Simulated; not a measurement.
# Cr2Ge4, HSE06: a self-consistent calculation at fixed positions

Program: an electronic-structure code (development build), plane waves with its own PAW datasets. The cell is a known structure type with other elements put in, at an estimated volume. It was generated, and needn't be a real material.

## Input

Lengths are in Å, energies in eV and positions fractional. Keys for the starting density, mixing and convergence are left out.

```yaml
crystal:
  lattice:
    - [5.974939, 0.0, 0.0]
    - [0.0, 5.375731, 0.0]
    - [0.0, 0.0, 3.14043]
  atoms:
    - { symbol: Cr, position: [0.0, 0.0, 0.0] }
    - { symbol: Cr, position: [0.5, 0.5, 0.5] }
    - { symbol: Ge, position: [0.359, 0.27, 0.0] }
    - { symbol: Ge, position: [0.641, 0.73, 0.0] }
    - { symbol: Ge, position: [0.859, 0.23, 0.5] }
    - { symbol: Ge, position: [0.141, 0.77, 0.5] }
kpoints:
  mp_grid: { grid: [2, 2, 4], shift: [0, 0, 0] }
magnetization:
  spin_polarized: false
scf:
  occupations: { method: fermi_dirac, width: 0.0166 }
hamiltonian:
  pseudopotentials: { kind: paw }
  xc: hse06
basis:
  ecutwfc: 420
```

## Result

The hybrid ran on the mesh above. Its free energy and density were then corrected to a 3×4×6 mesh, by adding the change that a PBE run showed between the two meshes.

- Free energy: -23928.2739 eV per cell, -3988.0456 eV per atom (its zero depends on the PAW datasets)
- Valence electrons: 84
- k-points at the start of the run: 12
- Spin: not polarised

Electrons near each atom are the smooth valence density's integral over a sphere (radii in Å: Cr 1.40, Ge 1.40). The spheres may overlap, only waves up to 11 Å⁻¹ are summed, and the values aren't ionic charges.

| Atom | Electrons |
|---|---|
| Cr 1 | 14.39 |
| Cr 2 | 14.39 |
| Ge 3 | 13.24 |
| Ge 4 | 13.24 |
| Ge 5 | 13.24 |
| Ge 6 | 13.24 |

Long-wave Fourier components of the smooth valence density, as its integral over the cell times exp(-iG·r), in electrons:

| h k l | d, Å | Re | Im |
|---|---|---|---|
| 1 1 0 | 3.996 | 25.7 | 0.00 |
| 1 -1 0 | 3.996 | 25.7 | 0.00 |
| 2 0 0 | 2.987 | 11.2 | 0.00 |
| 1 0 1 | 2.780 | -5.33 | 0.00 |
| 1 0 -1 | 2.780 | -5.33 | 0.00 |
| 0 1 1 | 2.712 | 12.8 | 0.00 |
| 0 1 -1 | 2.712 | 12.8 | 0.00 |
| 0 2 0 | 2.688 | -17.7 | 0.00 |
| 2 1 0 | 2.611 | 34.5 | 0.00 |
| 2 -1 0 | 2.611 | -34.5 | 0.00 |
| 1 1 1 | 2.469 | -26.1 | 0.00 |
| 1 1 -1 | 2.469 | -26.1 | 0.00 |
| 1 -1 1 | 2.469 | 26.1 | 0.00 |
| 1 -1 -1 | 2.469 | 26.1 | 0.00 |

This state isn't known to be the ground state.
